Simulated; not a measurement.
# Te4Au2Ag2, a composed functional: a self-consistent calculation at fixed positions

Program: an electronic-structure code (development build), plane waves with its own PAW datasets. The cell is a crystal's, with a point defect. It was generated, and needn't be a real material.

## Input

Lengths are in Å, energies in eV and positions fractional. Keys for the starting density, mixing and convergence are left out.

```yaml
crystal:
  lattice:
    - [5.146555, -0.036957, -0.005794]
    - [-0.031872, 4.400846, 0.019135]
    - [-0.003196, 0.032165, 7.416118]
  atoms:
    - { symbol: Te, position: [0.010155, 0.046051, 0.007489] }
    - { symbol: Au, position: [0.981257, 0.97346, 0.52708] }
    - { symbol: Ag, position: [0.521502, 0.541641, 0.992217] }
    - { symbol: Ag, position: [0.479172, 0.48965, 0.486318] }
    - { symbol: Te, position: [0.652229, 0.99448, 0.264986] }
    - { symbol: Au, position: [0.400098, 0.966082, 0.741947] }
    - { symbol: Te, position: [0.128413, 0.479968, 0.3048] }
    - { symbol: Te, position: [0.889496, 0.486459, 0.74484] }
kpoints:
  mp_grid: { grid: [4, 4, 3], shift: [0.0, 0.5, 0.5] }
magnetization:
  spin_polarized: false
scf:
  occupations: { method: gaussian, width: 0.0823 }
  lower_state_search: "off"
hamiltonian:
  pseudopotentials: { kind: paw }
  xc: { exchange: r2scan, correlation: pbesol }
basis:
  ecutwfc: 500
```

## Result

- Free energy: -69591.7305 eV per cell, -8698.9663 eV per atom (its zero depends on the PAW datasets)
- Energy extrapolated to zero smearing: -69591.7263 eV per cell
- Valence electrons: 140
- k-points at the start of the run: 24
- Spin: not polarised

Electrons near each atom are the smooth valence density's integral over a sphere (radii in Å: Te 1.40, Au 1.40, Ag 1.40). The spheres may overlap, only waves up to 11 Å⁻¹ are summed, and the values aren't ionic charges.

| Atom | Electrons |
|---|---|
| Te 1 | 14.20 |
| Au 2 | 18.07 |
| Ag 3 | 18.09 |
| Ag 4 | 18.42 |
| Te 5 | 14.31 |
| Au 6 | 17.91 |
| Te 7 | 14.42 |
| Te 8 | 14.23 |

Long-wave Fourier components of the smooth valence density, as the integral over the cell of the density times exp(-iG·r), in electrons:

| h k l | d, Å | Re | Im |
|---|---|---|---|
| 0 0 1 | 7.416 | -10.3 | 5.53 |
| 1 0 0 | 5.146 | -5.07 | 1.23 |
| 0 1 0 | 4.400 | -1.34 | 3.13 |
| 1 0 -1 | 4.231 | -6.52 | 5.04 |
| 1 0 1 | 4.225 | -2.38 | 2.55 |
| 0 1 1 | 3.799 | -3.80 | 3.83 |
| 0 1 -1 | 3.770 | 3.66 | -4.59 |
| 0 0 2 | 3.708 | 8.31 | 5.25 |
| 1 -1 0 | 3.369 | 18.0 | 10.1 |
| 1 1 0 | 3.321 | 17.6 | -4.66 |
| 1 -1 -1 | 3.076 | -25.0 | 7.64 |
| 1 -1 1 | 3.058 | 26.3 | -6.59 |
| 1 1 1 | 3.037 | 28.9 | -17.0 |
| 1 1 -1 | 3.025 | -27.7 | -15.0 |

This state isn't known to be the ground state.
